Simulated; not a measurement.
# H2Al2Sr, PBE: a self-consistent calculation at fixed positions

Program: an electronic-structure code (development build), plane waves with its own PAW datasets. The cell matches entry 1521079 of the Crystallography Open Database, at 1.035 times its volume per atom.

## Input

Lengths are in Å, energies in eV and positions fractional. Keys for the starting density, mixing and convergence are left out.

```yaml
crystal:
  lattice:
    - [2.288974, 3.964615, 0.0]
    - [-2.288974, 3.964615, 0.0]
    - [0.0, 0.0, 4.77633]
  atoms:
    - { symbol: H, position: [0.3333, 0.3334, 0.0976] }
    - { symbol: H, position: [0.6667, 0.6666, 0.9024] }
    - { symbol: Al, position: [0.3333, 0.3334, 0.4589] }
    - { symbol: Al, position: [0.6667, 0.6666, 0.5411] }
    - { symbol: Sr, position: [0.0, 0.0, 0.0] }
kpoints:
  mp_grid: { grid: [5, 5, 4], shift: [0.0, 0.0, 0.5] }
magnetization:
  spin_polarized: false
scf:
  occupations: { method: fermi_dirac, width: 0.0402 }
  lower_state_search: "off"
hamiltonian:
  pseudopotentials: { kind: paw }
  xc: pbe
basis:
  ecutwfc: 420
```

## Result

- Free energy: -4652.4383 eV per cell, -930.4877 eV per atom (its zero depends on the PAW datasets)
- Energy extrapolated to zero smearing: -4652.4361 eV per cell
- Valence electrons: 18
- k-points at the start of the run: 30
- Spin: not polarised

Electrons near each atom are the smooth valence density's integral over a sphere (radii in Å: H 0.66, Al 1.40, Sr 1.40). The spheres may overlap, only waves up to 11 Å⁻¹ are summed, and the values aren't ionic charges.

| Atom | Electrons |
|---|---|
| H 1 | 0.66 |
| H 2 | 0.66 |
| Al 3 | 2.15 |
| Al 4 | 2.15 |
| Sr 5 | 8.00 |

Long-wave Fourier components of the smooth valence density, as its integral over the cell times exp(-iG·r), in electrons:

| h k l | d, Å | Re | Im |
|---|---|---|---|
| 0 0 1 | 4.776 | 5.18 | 0.00 |
| 0 1 0 | 3.965 | 4.03 | 0.00 |
| 1 1 0 | 3.965 | 4.03 | 0.00 |
| 1 0 0 | 3.965 | 4.03 | 0.00 |
| 0 1 1 | 3.051 | 3.61 | 0.00 |
| 0 1 -1 | 3.051 | 5.60 | 0.00 |
| 1 0 1 | 3.051 | 3.61 | 0.00 |
| 1 0 -1 | 3.051 | 5.60 | 0.00 |
| 1 1 1 | 3.051 | 5.60 | 0.00 |
| 1 1 -1 | 3.051 | 3.61 | 0.00 |
| 0 0 2 | 2.388 | 4.01 | 0.00 |
| 1 2 0 | 2.289 | 4.12 | 0.00 |
| 1 -1 0 | 2.289 | 4.12 | 0.00 |
| 2 1 0 | 2.289 | 4.12 | 0.00 |

This state isn't known to be the ground state.
